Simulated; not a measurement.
# PtDy2Os4Al6, r2SCAN: a self-consistent calculation at fixed positions

Program: an electronic-structure code (development build), plane waves with its own PAW datasets. The cell is a known structure type with other elements put in, at an estimated volume. It was generated, and needn't be a real material.

## Input

Lengths are in Å, energies in eV and positions fractional. Keys for the starting density, mixing and convergence are left out.

```yaml
crystal:
  lattice:
    - [2.078134, 3.599431, 0.0]
    - [-2.078134, 3.599431, 0.0]
    - [0.0, -2.399621, 16.905084]
  atoms:
    - { symbol: Pt, position: [0.0, 0.0, 0.0] }
    - { symbol: Dy, position: [0.43376, 0.43386, 0.30138] }
    - { symbol: Dy, position: [0.56624, 0.56614, 0.69862] }
    - { symbol: Os, position: [0.13494, 0.13494, 0.40482] }
    - { symbol: Os, position: [0.86506, 0.86506, 0.59518] }
    - { symbol: Os, position: [0.73418, 0.73408, 0.20244] }
    - { symbol: Os, position: [0.26582, 0.26592, 0.79756] }
    - { symbol: Al, position: [0.81488, 0.81478, 0.44454] }
    - { symbol: Al, position: [0.18512, 0.18522, 0.55546] }
    - { symbol: Al, position: [0.68186, 0.68176, 0.04548] }
    - { symbol: Al, position: [0.31814, 0.31824, 0.95452] }
    - { symbol: Al, position: [0.0499, 0.0499, 0.1497] }
    - { symbol: Al, position: [0.9501, 0.9501, 0.8503] }
kpoints:
  mp_grid: { grid: [5, 5, 1], shift: [0.0, 0.0, 0.5] }
magnetization:
  spin_polarized: false
scf:
  occupations: { method: fermi_dirac, width: 0.0555 }
  lower_state_search: standard
hamiltonian:
  pseudopotentials: { kind: paw }
  xc: r2scan
basis:
  ecutwfc: 500
```

## Result

- Free energy: -82597.4119 eV per cell, -6353.6471 eV per atom (its zero depends on the PAW datasets)
- Energy extrapolated to zero smearing: -82597.3001 eV per cell
- Valence electrons: 140
- k-points at the start of the run: 13
- Spin: not polarised

Electrons near each atom are the smooth valence density's integral over a sphere (radii in Å: Pt 1.40, Dy 1.40, Os 1.40, Al 1.40). The spheres may overlap, only waves up to 11 Å⁻¹ are summed, and the values aren't ionic charges.

| Atom | Electrons |
|---|---|
| Pt 1 | 17.45 |
| Dy 2 | 17.89 |
| Dy 3 | 17.89 |
| Os 4 | 15.00 |
| Os 5 | 15.00 |
| Os 6 | 14.93 |
| Os 7 | 14.93 |
| Al 8 | 2.44 |
| Al 9 | 2.44 |
| Al 10 | 2.36 |
| Al 11 | 2.36 |
| Al 12 | 2.29 |
| Al 13 | 2.29 |

Long-wave Fourier components of the smooth valence density, as its integral over the cell times exp(-iG·r), in electrons:

| h k l | d, Å | Re | Im |
|---|---|---|---|
| 0 0 1 | 16.905 | -8.01 | 0.00 |
| 0 0 2 | 8.453 | -20.1 | 0.00 |
| 0 0 3 | 5.635 | 25.2 | 0.00 |
| 0 0 4 | 4.226 | 12.9 | 0.00 |
| 0 1 0 | 3.590 | 0.53 | 0.00 |
| 1 0 0 | 3.590 | 0.55 | 0.00 |
| 1 1 -1 | 3.590 | 0.54 | 0.00 |
| 0 1 -1 | 3.564 | 6.84 | 0.00 |
| 1 0 -1 | 3.564 | 6.85 | 0.00 |
| 1 1 0 | 3.564 | 6.85 | 0.00 |
| 0 1 1 | 3.463 | 8.82 | 0.00 |
| 1 0 1 | 3.463 | 8.81 | 0.00 |
| 1 1 -2 | 3.463 | 8.82 | 0.00 |
| 0 1 -2 | 3.392 | 6.28 | 0.00 |

This state isn't known to be the ground state.
